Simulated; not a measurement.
# Co4, r2SCAN: a self-consistent calculation at fixed positions

Program: an electronic-structure code (development build), plane waves with its own PAW datasets. The cell is a slab in vacuum. It was generated, and needn't be a real material.

## Input

Lengths are in Å, energies in eV and positions fractional. Keys for the starting density, mixing and convergence are left out.

```yaml
crystal:
  lattice:
    - [2.531699, 0.0, 0.0]
    - [-1.210236, -2.291875, 0.0]
    - [0.0, 0.0, 23.03394048]
  atoms:
    - { symbol: Co, position: [0.998724, 0.714517, 0.36902066] }
    - { symbol: Co, position: [0.351168, 0.415842, 0.4634122] }
    - { symbol: Co, position: [0.881384, 0.218137, 0.55925117] }
    - { symbol: Co, position: [0.18095, 0.733484, 0.63097934] }
kpoints:
  mp_grid: { grid: [8, 8, 1], shift: [0.0, 0.0, 0.0] }
magnetization:
  spin_polarized: false
scf:
  occupations: { method: fermi_dirac }
  lower_state_search: "off"
hamiltonian:
  pseudopotentials: { kind: paw }
  xc: r2scan
efield:
  axis: 3
  dipole_correction: true
  amplitude: 0.292
basis:
  ecutwfc: 500
```

## Result

- Free energy: -20520.8051 eV per cell, -5130.2013 eV per atom (its zero depends on the PAW datasets)
- Energy extrapolated to zero smearing: -20520.5991 eV per cell
- Valence electrons: 68
- k-points at the start of the run: 34
- Spin: not polarised

Electrons near each atom are the smooth valence density's integral over a sphere (radii in Å: Co 1.39). The spheres may overlap, only waves up to 11 Å⁻¹ are summed, and the values aren't ionic charges.

| Atom | Electrons |
|---|---|
| Co 1 | 16.45 |
| Co 2 | 16.62 |
| Co 3 | 17.18 |
| Co 4 | 17.03 |

Long-wave Fourier components of the smooth valence density, as its integral over the cell times exp(-iG·r), in electrons:

| h k l | d, Å | Re | Im |
|---|---|---|---|
| 0 0 1 | 23.034 | -55.2 | 2.28 |
| 0 0 2 | 11.517 | 24.6 | -3.87 |
| 0 0 3 | 7.678 | 5.68 | 4.24 |
| 0 0 4 | 5.758 | -20.0 | -3.14 |
| 0 0 5 | 4.607 | 14.9 | 0.67 |
| 0 0 6 | 3.839 | 0.16 | 2.73 |
| 0 0 7 | 3.291 | -10.9 | -6.47 |
| 0 0 8 | 2.879 | 8.25 | 9.90 |
| 0 0 9 | 2.559 | 6.57 | -12.5 |
| 0 0 10 | 2.303 | -23.8 | 13.8 |
| 0 1 0 | 2.292 | -10.5 | 5.10 |
| 0 1 1 | 2.281 | 11.7 | 4.44 |
| 0 1 -1 | 2.281 | 6.90 | -3.05 |
| 0 1 2 | 2.248 | -10.7 | -20.4 |

This state isn't known to be the ground state.
